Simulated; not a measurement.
# O4CaInLi2, a composed functional: a self-consistent calculation at fixed positions

Program: an electronic-structure code (development build), plane waves with its own PAW datasets. The cell is a known structure type with other elements put in, at an estimated volume. It was generated, and needn't be a real material.

## Input

Lengths are in Å, energies in eV and positions fractional. Keys for the starting density, mixing and convergence are left out.

```yaml
crystal:
  lattice:
    - [-2.676708, 2.676708, 3.433747]
    - [2.676708, -2.676708, 3.433747]
    - [2.676708, 2.676708, -3.433747]
  atoms:
    - { symbol: O, position: [0.348, 0.348, 0.398] }
    - { symbol: O, position: [0.652, 0.05, 0.0] }
    - { symbol: O, position: [0.95, 0.95, 0.602] }
    - { symbol: O, position: [0.05, 0.652, 0.0] }
    - { symbol: Ca, position: [0.5, 0.5, 0.0] }
    - { symbol: In, position: [0.0, 0.0, 0.0] }
    - { symbol: Li, position: [0.75, 0.25, 0.5] }
    - { symbol: Li, position: [0.25, 0.75, 0.5] }
kpoints:
  mp_grid: { grid: [4, 4, 5], shift: [0.5, 0.5, 0.5] }
magnetization:
  spin_polarized: false
scf:
  occupations: { method: cold, width: 0.0243 }
  lower_state_search: "off"
hamiltonian:
  pseudopotentials: { kind: paw }
  xc: { exchange: b88, correlation: pbe }
basis:
  ecutwfc: 420
```

## Result

- Free energy: -10124.7275 eV per cell, -1265.5909 eV per atom (its zero depends on the PAW datasets)
- Energy extrapolated to zero smearing: -10124.7275 eV per cell
- Valence electrons: 53
- k-points at the start of the run: 26
- Spin: not polarised

Electrons near each atom are the smooth valence density's integral over a sphere (radii in Å: O 0.95, Ca 1.40, In 1.40, Li 1.40). The spheres may overlap, only waves up to 11 Å⁻¹ are summed, and the values aren't ionic charges.

| Atom | Electrons |
|---|---|
| O 1 | 5.73 |
| O 2 | 5.73 |
| O 3 | 5.73 |
| O 4 | 5.73 |
| Ca 5 | 8.40 |
| In 6 | 13.31 |
| Li 7 | 3.27 |
| Li 8 | 3.27 |

Long-wave Fourier components of the smooth valence density, as its integral over the cell times exp(-iG·r), in electrons:

| h k l | d, Å | Re | Im |
|---|---|---|---|
| 0 1 0 | 4.222 | 6.37 | 0.00 |
| 0 1 -1 | 4.222 | 6.37 | 0.00 |
| 1 0 0 | 4.222 | 6.37 | 0.00 |
| 1 0 -1 | 4.222 | 6.37 | 0.00 |
| 0 0 1 | 3.785 | 13.4 | 0.00 |
| 1 -1 0 | 3.785 | 13.4 | 0.00 |
| 1 1 -1 | 3.434 | 4.59 | 0.00 |
| 1 -1 1 | 2.677 | 1.94 | 0.00 |
| 1 -1 -1 | 2.677 | 1.94 | 0.00 |
| 0 2 -1 | 2.543 | 14.3 | -13.9 |
| 1 1 0 | 2.543 | 14.3 | 13.9 |
| 1 1 -2 | 2.543 | 14.3 | 13.9 |
| 2 0 -1 | 2.543 | 14.3 | -13.9 |
| 0 1 1 | 2.261 | -0.70 | 6.45 |

This state isn't known to be the ground state.
